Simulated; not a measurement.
# AsBO4, PBE: a self-consistent calculation at fixed positions

Program: an electronic-structure code (development build), plane waves with its own PAW datasets. The cell matches entry 1010300 of the Crystallography Open Database, at 0.990 times its volume per atom.

## Input

Lengths are in Å, energies in eV and positions fractional. Keys for the starting density, mixing and convergence are left out.

```yaml
crystal:
  lattice:
    - [0.0, 4.443309, 0.0]
    - [4.443309, 0.0, 0.0]
    - [2.221654, 2.221654, -3.386802]
  atoms:
    - { symbol: As, position: [0.0, 0.0, 0.0] }
    - { symbol: B, position: [0.75, 0.25, 0.5] }
    - { symbol: O, position: [0.4, 0.3, 0.72] }
    - { symbol: O, position: [0.7, 0.12, 0.28] }
    - { symbol: O, position: [0.88, 0.98, 0.72] }
    - { symbol: O, position: [0.02, 0.6, 0.28] }
kpoints:
  mp_grid: { grid: [5, 5, 5], shift: [0.0, 0.0, 0.0] }
magnetization:
  spin_polarized: false
scf:
  occupations: { method: fermi_dirac }
  lower_state_search: "off"
hamiltonian:
  pseudopotentials: { kind: paw }
  xc: pbe
basis:
  ecutwfc: 420
```

## Result

- Free energy: -7281.5734 eV per cell, -1213.5956 eV per atom (its zero depends on the PAW datasets)
- Energy extrapolated to zero smearing: -7281.5734 eV per cell
- Valence electrons: 42
- k-points at the start of the run: 21
- Spin: not polarised

Electrons near each atom are the smooth valence density's integral over a sphere (radii in Å: As 1.40, B 1.15, O 0.95). The spheres may overlap, only waves up to 11 Å⁻¹ are summed, and the values aren't ionic charges.

| Atom | Electrons |
|---|---|
| As 1 | 17.27 |
| B 2 | 4.84 |
| O 3 | 5.95 |
| O 4 | 5.95 |
| O 5 | 5.95 |
| O 6 | 5.95 |

Long-wave Fourier components of the smooth valence density, as its integral over the cell times exp(-iG·r), in electrons:

| h k l | d, Å | Re | Im |
|---|---|---|---|
| 0 1 0 | 3.715 | 13.9 | -6.07 |
| 0 1 1 | 3.715 | 13.9 | 6.07 |
| 1 0 0 | 3.715 | 13.9 | 6.07 |
| 1 0 1 | 3.715 | 13.9 | -6.07 |
| 0 0 1 | 3.387 | 5.54 | 0.00 |
| 1 1 1 | 3.142 | 8.24 | 0.00 |
| 1 -1 0 | 3.142 | 8.24 | 0.00 |
| 1 1 2 | 2.303 | 8.89 | -12.1 |
| 1 -1 1 | 2.303 | 8.89 | 12.1 |
| 1 -1 -1 | 2.303 | 8.89 | -12.1 |
| 1 1 0 | 2.303 | 8.89 | 12.1 |
| 0 2 1 | 2.222 | -1.28 | 0.00 |
| 2 0 1 | 2.222 | -1.28 | 0.00 |
| 0 1 2 | 2.013 | 4.64 | 1.40 |

This state isn't known to be the ground state.
